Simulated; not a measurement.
# Sc2Si2Sm2, a composed functional: a self-consistent calculation at fixed positions

Program: an electronic-structure code (development build), plane waves with its own PAW datasets. The cell is strained, with displaced atoms. It was generated, and needn't be a real material.

## Input

Lengths are in Å, energies in eV and positions fractional. Keys for the starting density, mixing and convergence are left out.

```yaml
crystal:
  lattice:
    - [0.025666, 4.186601, 0.019582]
    - [4.18913, 0.025666, -0.034875]
    - [2.171164, 2.07033, -7.900976]
  atoms:
    - { symbol: Sc, position: [0.440851, 0.997748, 0.994172] }
    - { symbol: Sc, position: [0.039204, 0.520702, 0.993362] }
    - { symbol: Si, position: [0.098621, 0.160057, 0.733303] }
    - { symbol: Si, position: [0.876078, 0.891243, 0.253067] }
    - { symbol: Sm, position: [0.371256, 0.251803, 0.367599] }
    - { symbol: Sm, position: [0.657626, 0.673291, 0.670617] }
kpoints:
  mp_grid: { grid: [5, 5, 3], shift: [0.0, 0.0, 0.0] }
magnetization:
  spin_polarized: false
scf:
  occupations: { method: fermi_dirac, width: 0.0168 }
  lower_state_search: "off"
hamiltonian:
  pseudopotentials: { kind: paw }
  xc: { exchange: pbe, correlation: pbe }
basis:
  ecutwfc: 420
```

## Result

- Free energy: -22024.9825 eV per cell, -3670.8304 eV per atom (its zero depends on the PAW datasets)
- Energy extrapolated to zero smearing: -22024.9542 eV per cell
- Valence electrons: 62
- k-points at the start of the run: 38
- Spin: not polarised

Electrons near each atom are the smooth valence density's integral over a sphere (radii in Å: Sc 1.40, Si 1.40, Sm 1.40). The spheres may overlap, only waves up to 11 Å⁻¹ are summed, and the values aren't ionic charges.

| Atom | Electrons |
|---|---|
| Sc 1 | 9.68 |
| Sc 2 | 9.65 |
| Si 3 | 3.38 |
| Si 4 | 3.33 |
| Sm 5 | 13.72 |
| Sm 6 | 13.76 |

Long-wave Fourier components of the smooth valence density, as its integral over the cell times exp(-iG·r), in electrons:

| h k l | d, Å | Re | Im |
|---|---|---|---|
| 0 0 1 | 7.892 | 2.99 | 2.78 |
| 0 1 1 | 4.065 | -11.3 | -0.95 |
| 1 0 0 | 4.056 | -10.2 | -3.28 |
| 1 0 1 | 4.037 | -3.08 | -3.15 |
| 0 1 0 | 4.032 | -2.46 | -0.60 |
| 0 0 2 | 3.946 | 4.40 | 2.55 |
| 0 1 2 | 3.304 | 16.6 | 0.97 |
| 1 0 -1 | 3.291 | 16.8 | -3.69 |
| 1 0 2 | 3.261 | 14.9 | -10.2 |
| 0 1 -1 | 3.251 | 14.2 | 7.58 |
| 1 1 1 | 2.979 | 7.72 | -0.19 |
| 1 -1 0 | 2.943 | 4.65 | -5.86 |
| 1 1 2 | 2.792 | -20.0 | -0.09 |
| 1 1 0 | 2.783 | -20.5 | -1.46 |

A later search on this cell and these settings reached a state 2.8 meV per atom lower, so the state above isn't the ground state.
